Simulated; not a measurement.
# Zn2Se2, r2SCAN: a self-consistent calculation at fixed positions

Program: an electronic-structure code (development build), plane waves with its own PAW datasets. The cell is a known structure type with other elements put in, then strained and with its atoms displaced. It was generated, and needn't be a real material.

## Input

Lengths are in Å, energies in eV and positions fractional. Keys for the starting density, mixing and convergence are left out.

```yaml
crystal:
  lattice:
    - [4.11023, 0.065836, 0.023439]
    - [-1.998099, 3.595141, -0.159711]
    - [0.038369, -0.279742, 6.519759]
  atoms:
    - { symbol: Zn, position: [0.299643, 0.640371, 0.004917] }
    - { symbol: Zn, position: [0.648639, 0.299476, 0.48244] }
    - { symbol: Se, position: [0.329175, 0.700542, 0.387054] }
    - { symbol: Se, position: [0.654183, 0.321923, 0.904501] }
kpoints:
  mp_grid: { grid: [5, 5, 3], shift: [0.0, 0.0, 0.0] }
magnetization:
  spin_polarized: false
scf:
  occupations: { method: gaussian, width: 0.0472 }
  lower_state_search: "off"
hamiltonian:
  pseudopotentials: { kind: paw }
  xc: r2scan
basis:
  ecutwfc: 500
```

## Result

- Free energy: -17610.3908 eV per cell, -4402.5977 eV per atom (its zero depends on the PAW datasets)
- Energy extrapolated to zero smearing: -17610.3908 eV per cell
- Valence electrons: 56
- k-points at the start of the run: 38
- Spin: not polarised

Electrons near each atom are the smooth valence density's integral over a sphere (radii in Å: Zn 1.40, Se 1.40). The spheres may overlap, only waves up to 11 Å⁻¹ are summed, and the values aren't ionic charges.

| Atom | Electrons |
|---|---|
| Zn 1 | 11.26 |
| Zn 2 | 11.22 |
| Se 3 | 15.22 |
| Se 4 | 15.12 |

Long-wave Fourier components of the smooth valence density, as its integral over the cell times exp(-iG·r), in electrons:

| h k l | d, Å | Re | Im |
|---|---|---|---|
| 0 0 1 | 6.503 | 1.07 | -2.78 |
| 1 0 0 | 3.623 | -21.0 | -2.02 |
| 0 1 0 | 3.617 | -17.7 | -0.96 |
| 1 -1 0 | 3.524 | -24.4 | -1.50 |
| 0 1 -1 | 3.280 | -16.8 | -1.75 |
| 0 0 2 | 3.251 | 23.1 | 23.4 |
| 1 0 -1 | 3.206 | 12.6 | -0.42 |
| 1 -1 1 | 3.168 | 12.0 | 2.58 |
| 1 0 1 | 3.126 | -9.87 | 0.64 |
| 0 1 1 | 3.054 | 7.53 | -1.67 |
| 1 -1 -1 | 3.032 | -8.41 | -2.54 |
| 0 1 -2 | 2.526 | -10.0 | 4.06 |
| 1 0 -2 | 2.457 | -8.42 | 10.6 |
| 1 -1 2 | 2.454 | -8.32 | -13.0 |

This state isn't known to be the ground state.
